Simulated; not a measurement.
# Zr4Cd2P4, PBE: a self-consistent calculation at fixed positions

Program: an electronic-structure code (development build), plane waves with its own PAW datasets. The cell is a known structure type with other elements put in, then strained and with its atoms displaced. It was generated, and needn't be a real material.

## Input

Lengths are in Å, energies in eV and positions fractional. Keys for the starting density, mixing and convergence are left out.

```yaml
crystal:
  lattice:
    - [3.951509, 0.094631, -0.005023]
    - [1.795853, -7.419884, -0.004826]
    - [0.008574, -0.002078, -6.942089]
  atoms:
    - { symbol: Zr, position: [0.41547, 0.423676, 0.391686] }
    - { symbol: Zr, position: [0.725942, 0.603286, 0.884977] }
    - { symbol: Zr, position: [0.486363, 0.096482, 0.737706] }
    - { symbol: Zr, position: [0.477937, 0.948809, 0.239111] }
    - { symbol: Cd, position: [0.115123, 0.795598, 0.573138] }
    - { symbol: Cd, position: [0.87926, 0.223699, 0.090509] }
    - { symbol: P, position: [0.083042, 0.883102, 0.943899] }
    - { symbol: P, position: [0.939222, 0.111371, 0.433798] }
    - { symbol: P, position: [0.347505, 0.337083, 0.951151] }
    - { symbol: P, position: [0.673011, 0.648802, 0.472249] }
kpoints:
  mp_grid: { grid: [5, 3, 3], shift: [0.0, 0.0, 0.0] }
magnetization:
  spin_polarized: false
scf:
  occupations: { method: fermi_dirac, width: 0.1325 }
  lower_state_search: "off"
hamiltonian:
  pseudopotentials: { kind: paw }
  xc: pbe
basis:
  ecutwfc: 420
```

## Result

- Free energy: -36269.3821 eV per cell, -3626.9382 eV per atom (its zero depends on the PAW datasets)
- Energy extrapolated to zero smearing: -36269.1476 eV per cell
- Valence electrons: 108
- k-points at the start of the run: 23
- Spin: not polarised

Electrons near each atom are the smooth valence density's integral over a sphere (radii in Å: Zr 1.40, Cd 1.40, P 1.39). The spheres may overlap, only waves up to 11 Å⁻¹ are summed, and the values aren't ionic charges.

| Atom | Electrons |
|---|---|
| Zr 1 | 10.12 |
| Zr 2 | 9.86 |
| Zr 3 | 10.12 |
| Zr 4 | 10.06 |
| Cd 5 | 19.16 |
| Cd 6 | 19.21 |
| P 7 | 4.56 |
| P 8 | 4.73 |
| P 9 | 4.97 |
| P 10 | 5.05 |

Long-wave Fourier components of the smooth valence density, as its integral over the cell times exp(-iG·r), in electrons:

| h k l | d, Å | Re | Im |
|---|---|---|---|
| 0 1 0 | 7.461 | 10.9 | -1.78 |
| 0 0 1 | 6.942 | -1.41 | -1.13 |
| 0 1 1 | 5.084 | -15.6 | -22.9 |
| 0 1 -1 | 5.080 | 14.1 | -21.7 |
| 1 0 0 | 3.863 | 2.03 | 2.20 |
| 1 1 0 | 3.772 | 15.5 | -1.17 |
| 0 2 0 | 3.730 | -13.9 | -0.38 |
| 0 0 2 | 3.471 | 11.2 | -7.91 |
| 1 0 1 | 3.379 | 7.13 | 20.5 |
| 1 0 -1 | 3.372 | -1.74 | 17.1 |
| 1 1 1 | 3.318 | -14.6 | -23.3 |
| 1 1 -1 | 3.311 | 2.30 | -13.0 |
| 0 2 1 | 3.287 | 6.45 | -13.6 |
| 0 2 -1 | 3.285 | -11.6 | -8.56 |

This state isn't known to be the ground state.
